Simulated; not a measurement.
# Si2CeAg2, PBE: a self-consistent calculation at fixed positions

Program: an electronic-structure code (development build), plane waves with its own PAW datasets. The cell matches entry 1509775 of the Crystallography Open Database, at 1.041 times its volume per atom.

## Input

Lengths are in Å, energies in eV and positions fractional. Keys for the starting density, mixing and convergence are left out.

```yaml
crystal:
  lattice:
    - [0.0, 4.303735, 0.0]
    - [4.303735, 0.0, 0.0]
    - [2.151868, 2.151868, -5.391069]
  atoms:
    - { symbol: Si, position: [0.378, 0.378, 0.244] }
    - { symbol: Si, position: [0.622, 0.622, 0.756] }
    - { symbol: Ce, position: [0.0, 0.0, 0.0] }
    - { symbol: Ag, position: [0.75, 0.25, 0.5] }
    - { symbol: Ag, position: [0.25, 0.75, 0.5] }
kpoints:
  mp_grid: { grid: [5, 5, 4], shift: [0.5, 0.5, 0.0] }
magnetization:
  spin_polarized: false
scf:
  occupations: { method: fermi_dirac }
  lower_state_search: "off"
hamiltonian:
  pseudopotentials: { kind: paw }
  xc: pbe
basis:
  ecutwfc: 420
```

## Result

- Free energy: -23030.1112 eV per cell, -4606.0222 eV per atom (its zero depends on the PAW datasets)
- Energy extrapolated to zero smearing: -23029.9831 eV per cell
- Valence electrons: 58
- k-points at the start of the run: 33
- Spin: not polarised

Electrons near each atom are the smooth valence density's integral over a sphere (radii in Å: Si 1.40, Ce 1.40, Ag 1.40). The spheres may overlap, only waves up to 11 Å⁻¹ are summed, and the values aren't ionic charges.

| Atom | Electrons |
|---|---|
| Si 1 | 3.37 |
| Si 2 | 3.37 |
| Ce 3 | 9.25 |
| Ag 4 | 18.28 |
| Ag 5 | 18.28 |

Long-wave Fourier components of the smooth valence density, as its integral over the cell times exp(-iG·r), in electrons:

| h k l | d, Å | Re | Im |
|---|---|---|---|
| 0 0 1 | 5.391 | -24.2 | 0.00 |
| 0 1 0 | 3.997 | 3.85 | 0.00 |
| 1 0 0 | 3.997 | 3.85 | 0.00 |
| 0 1 1 | 3.997 | 3.85 | 0.00 |
| 1 0 1 | 3.997 | 3.85 | 0.00 |
| 1 -1 0 | 3.043 | -18.7 | 0.00 |
| 1 1 1 | 3.043 | -18.7 | 0.00 |
| 1 0 -1 | 2.759 | 4.97 | 0.00 |
| 0 1 2 | 2.759 | 4.97 | 0.00 |
| 0 1 -1 | 2.759 | 4.97 | 0.00 |
| 1 0 2 | 2.759 | 4.97 | 0.00 |
| 0 0 2 | 2.696 | 25.3 | 0.00 |
| 1 1 0 | 2.650 | 26.4 | 0.00 |
| 1 1 2 | 2.650 | 26.4 | 0.00 |

This state isn't known to be the ground state.
